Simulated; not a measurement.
# Ge2O10Na2Nb2, a composed functional: a self-consistent calculation at fixed positions

Program: an electronic-structure code (development build), plane waves with its own PAW datasets. The cell is a known structure type with other elements put in, at an estimated volume. It was generated, and needn't be a real material.

## Input

Lengths are in Å, energies in eV and positions fractional. Keys for the starting density, mixing and convergence are left out.

```yaml
crystal:
  lattice:
    - [3.365105, 4.383894, 0.0]
    - [3.365105, -4.383894, 0.0]
    - [3.058021, 0.0, -6.603032]
  atoms:
    - { symbol: Ge, position: [0.3175, 0.6825, 0.75] }
    - { symbol: Ge, position: [0.6825, 0.3175, 0.25] }
    - { symbol: O, position: [0.3034, 0.893, 0.8873] }
    - { symbol: O, position: [0.107, 0.6966, 0.6127] }
    - { symbol: O, position: [0.6966, 0.107, 0.1127] }
    - { symbol: O, position: [0.893, 0.3034, 0.3873] }
    - { symbol: Na, position: [0.3301, 0.6699, 0.25] }
    - { symbol: Na, position: [0.6699, 0.3301, 0.75] }
    - { symbol: O, position: [0.0646, 0.9354, 0.25] }
    - { symbol: O, position: [0.9354, 0.0646, 0.75] }
    - { symbol: Nb, position: [0.0, 0.0, 0.0] }
    - { symbol: Nb, position: [0.0, 0.0, 0.5] }
    - { symbol: O, position: [0.6338, 0.7566, 0.5891] }
    - { symbol: O, position: [0.2434, 0.3662, 0.9109] }
    - { symbol: O, position: [0.3662, 0.2434, 0.4109] }
    - { symbol: O, position: [0.7566, 0.6338, 0.0891] }
kpoints:
  mp_grid: { grid: [4, 4, 3], shift: [0.0, 0.0, 0.5] }
magnetization:
  spin_polarized: false
scf:
  occupations: { method: fermi_dirac }
  lower_state_search: "off"
hamiltonian:
  pseudopotentials: { kind: paw }
  xc: { exchange: r2scan, correlation: pbe }
basis:
  ecutwfc: 500
```

## Result

- Free energy: -26407.0191 eV per cell, -1650.4387 eV per atom (its zero depends on the PAW datasets)
- Energy extrapolated to zero smearing: -26407.0191 eV per cell
- Valence electrons: 132
- k-points at the start of the run: 17
- Spin: not polarised

Electrons near each atom are the smooth valence density's integral over a sphere (radii in Å: Ge 1.40, O 0.95, Na 1.40, Nb 1.40). The spheres may overlap, only waves up to 11 Å⁻¹ are summed, and the values aren't ionic charges.

| Atom | Electrons |
|---|---|
| Ge 1 | 15.46 |
| Ge 2 | 15.46 |
| O 3 | 5.89 |
| O 4 | 5.89 |
| O 5 | 5.89 |
| O 6 | 5.89 |
| Na 7 | 8.34 |
| Na 8 | 8.34 |
| O 9 | 5.90 |
| O 10 | 5.90 |
| Nb 11 | 12.26 |
| Nb 12 | 12.26 |
| O 13 | 5.91 |
| O 14 | 5.91 |
| O 15 | 5.91 |
| O 16 | 5.91 |

Long-wave Fourier components of the smooth valence density, as its integral over the cell times exp(-iG·r), in electrons:

| h k l | d, Å | Re | Im |
|---|---|---|---|
| 0 1 0 | 5.011 | 10.5 | 0.00 |
| 1 0 0 | 5.011 | 10.5 | 0.00 |
| 0 1 1 | 4.885 | -13.1 | 0.00 |
| 1 0 1 | 4.885 | 13.1 | 0.00 |
| 1 -1 0 | 4.384 | -0.31 | 0.00 |
| 1 -1 1 | 3.652 | -11.2 | 0.00 |
| 1 -1 -1 | 3.652 | 11.2 | 0.00 |
| 0 1 -1 | 3.459 | 16.0 | 0.00 |
| 1 0 -1 | 3.459 | -16.0 | 0.00 |
| 0 1 2 | 3.336 | 36.8 | 0.00 |
| 1 0 2 | 3.336 | 36.8 | 0.00 |
| 0 0 2 | 3.301 | -17.6 | 0.00 |
| 1 1 0 | 3.054 | 46.9 | 0.00 |
| 1 1 2 | 2.941 | -26.8 | 0.00 |

This state isn't known to be the ground state.
